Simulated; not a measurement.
# PtAgAsKO4, a composed functional: a self-consistent calculation at fixed positions

Program: an electronic-structure code (development build), plane waves with its own PAW datasets. The cell is a crystal's, with a point defect. It was generated, and needn't be a real material.

## Input

Lengths are in Å, energies in eV and positions fractional. Keys for the starting density, mixing and convergence are left out.

```yaml
crystal:
  lattice:
    - [-2.912089, 2.93253, 3.500441]
    - [2.909725, -2.897199, 3.469017]
    - [2.91289, 2.898, -3.470988]
  atoms:
    - { symbol: Pt, position: [0.238819, 0.736914, 0.497377] }
    - { symbol: Ag, position: [0.748661, 0.240678, 0.48643] }
    - { symbol: As, position: [0.998375, 0.016053, 0.015608] }
    - { symbol: K, position: [0.510729, 0.506349, 0.015359] }
    - { symbol: O, position: [0.028138, 0.698809, 0.01308] }
    - { symbol: O, position: [0.298751, 0.319882, 0.343921] }
    - { symbol: O, position: [0.708138, 0.028512, 0.011845] }
    - { symbol: O, position: [0.952032, 0.957669, 0.656183] }
kpoints:
  mp_grid: { grid: [4, 4, 5], shift: [0.5, 0.5, 0.5] }
magnetization:
  spin_polarized: false
scf:
  occupations: { method: fermi_dirac }
  lower_state_search: "off"
hamiltonian:
  pseudopotentials: { kind: paw }
  xc: { exchange: { slater: 0.79, rpbe: 0.21 }, correlation: pbe }
basis:
  ecutwfc: 420
```

## Result

- Free energy: -28134.9622 eV per cell, -3516.8703 eV per atom (its zero depends on the PAW datasets)
- Energy extrapolated to zero smearing: -28134.8945 eV per cell
- Valence electrons: 85
- k-points at the start of the run: 40
- Spin: not polarised

Electrons near each atom are the smooth valence density's integral over a sphere (radii in Å: Pt 1.40, Ag 1.40, As 1.40, K 1.40, O 0.95). The spheres may overlap, only waves up to 11 Å⁻¹ are summed, and the values aren't ionic charges.

| Atom | Electrons |
|---|---|
| Pt 1 | 16.70 |
| Ag 2 | 17.96 |
| As 3 | 17.19 |
| K 4 | 7.87 |
| O 5 | 5.64 |
| O 6 | 5.72 |
| O 7 | 5.84 |
| O 8 | 5.65 |

Long-wave Fourier components of the smooth valence density, as its integral over the cell times exp(-iG·r), in electrons:

| h k l | d, Å | Re | Im |
|---|---|---|---|
| 1 0 0 | 4.494 | 13.5 | 2.78 |
| 1 0 -1 | 4.470 | 10.3 | 0.57 |
| 0 1 0 | 4.467 | 11.3 | -1.69 |
| 0 1 -1 | 4.450 | 13.3 | 1.15 |
| 0 0 1 | 4.120 | -6.27 | -4.05 |
| 1 -1 0 | 4.119 | -5.30 | 3.01 |
| 1 1 -1 | 3.485 | -12.1 | -1.45 |
| 1 -1 1 | 2.915 | 29.1 | 0.07 |
| 1 -1 -1 | 2.911 | 28.2 | -0.26 |
| 2 0 -1 | 2.671 | 34.9 | -10.2 |
| 1 1 0 | 2.670 | 33.9 | 13.9 |
| 1 1 -2 | 2.652 | 32.4 | 13.1 |
| 0 2 -1 | 2.651 | 33.8 | -10.8 |
| 2 -1 0 | 2.449 | 1.15 | -8.32 |

This state isn't known to be the ground state.
